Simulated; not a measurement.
# C5N2H6, r2SCAN: a self-consistent calculation at fixed positions

Program: an electronic-structure code (development build), plane waves with its own PAW datasets. The system is an isolated atom, molecule or cluster in a periodic box.

## Input

Lengths are in Å, energies in eV and positions fractional. Keys for the starting density, mixing and convergence are left out.

```yaml
crystal:
  lattice:
    - [12.81417, 0.0, 0.0]
    - [0.0, 13.025372, 0.0]
    - [0.0, 0.0, 13.832176]
  atoms:
    - { symbol: C, position: [0.541469494, 0.457892061, 0.411875715] }
    - { symbol: C, position: [0.476922688, 0.529528424, 0.448303644] }
    - { symbol: "N", position: [0.470373626, 0.532167348, 0.54900627] }
    - { symbol: C, position: [0.544631769, 0.471394718, 0.605457112] }
    - { symbol: "N", position: [0.597313298, 0.404776342, 0.56518341] }
    - { symbol: C, position: [0.602537917, 0.396249968, 0.471158972] }
    - { symbol: C, position: [0.407309929, 0.596346529, 0.388101471] }
    - { symbol: H, position: [0.551101404, 0.448910199, 0.333233777] }
    - { symbol: H, position: [0.532028782, 0.478736552, 0.683245999] }
    - { symbol: H, position: [0.658081841, 0.336374063, 0.441559018] }
    - { symbol: H, position: [0.341918159, 0.544370169, 0.365125353] }
    - { symbol: H, position: [0.392161249, 0.663625937, 0.434378104] }
    - { symbol: H, position: [0.459520764, 0.61539106, 0.316754001] }
kpoints:
  mp_grid: { grid: [1, 1, 1], shift: [0.0, 0.0, 0.0] }
magnetization:
  spin_polarized: true
scf:
  occupations: { method: methfessel_paxton, width: 0.0383 }
hamiltonian:
  pseudopotentials: { kind: paw }
  xc: r2scan
total_charge: 1
basis:
  ecutwfc: 500
```

## Result

- Free energy: -2115.4020 eV per cell, -162.7232 eV per atom (its zero depends on the PAW datasets)
- Energy extrapolated to zero smearing: -2115.4020 eV per cell
- Valence electrons: 35
- k-points at the start of the run: 1
- Spin: collinear
- Total spin moment of the cell: about -1.0 μB

Electrons near each atom are the smooth valence density's integral over a sphere (radii in Å: C 1.06, N 1.02, H 0.66). The spheres may overlap, only waves up to 11 Å⁻¹ are summed, and the values aren't ionic charges. The spin moments are the program's own, from other spheres that don't overlap.

| Atom | Electrons | Spin moment, μB |
|---|---|---|
| C 1 | 4.79 | -0.03 |
| C 2 | 4.79 | 0.01 |
| N 3 | 5.09 | -0.29 |
| C 4 | 4.95 | 0.00 |
| N 5 | 5.65 | -0.18 |
| C 6 | 4.84 | 0.01 |
| C 7 | 4.49 | -0.01 |
| H 8 | 0.85 | 0.00 |
| H 9 | 0.86 | 0.00 |
| H 10 | 0.80 | -0.01 |
| H 11 | 0.81 | 0.00 |
| H 12 | 0.85 | 0.00 |
| H 13 | 0.73 | 0.00 |

Long-wave Fourier components of the smooth valence density, as its integral over the cell times exp(-iG·r), in electrons:

| h k l | d, Å | Re | Im |
|---|---|---|---|
| 0 0 1 | 13.832 | -29.1 | -2.85 |
| 0 1 0 | 13.025 | -30.3 | -2.32 |
| 1 0 0 | 12.814 | -30.3 | 3.11 |
| 0 1 1 | 9.483 | 27.6 | 4.50 |
| 0 1 -1 | 9.483 | 22.6 | 0.62 |
| 1 0 1 | 9.400 | 22.5 | -1.07 |
| 1 0 -1 | 9.400 | 27.8 | -5.20 |
| 1 1 0 | 9.135 | 32.8 | -0.84 |
| 1 -1 0 | 9.135 | 20.2 | -4.07 |
| 1 1 1 | 7.622 | -27.2 | -1.83 |
| 1 1 -1 | 7.622 | -27.5 | 3.06 |
| 1 -1 1 | 7.622 | -12.3 | 3.97 |
| 1 -1 -1 | 7.622 | -20.9 | 4.48 |
| 0 0 2 | 6.916 | 15.6 | 3.51 |

This state isn't known to be the ground state.
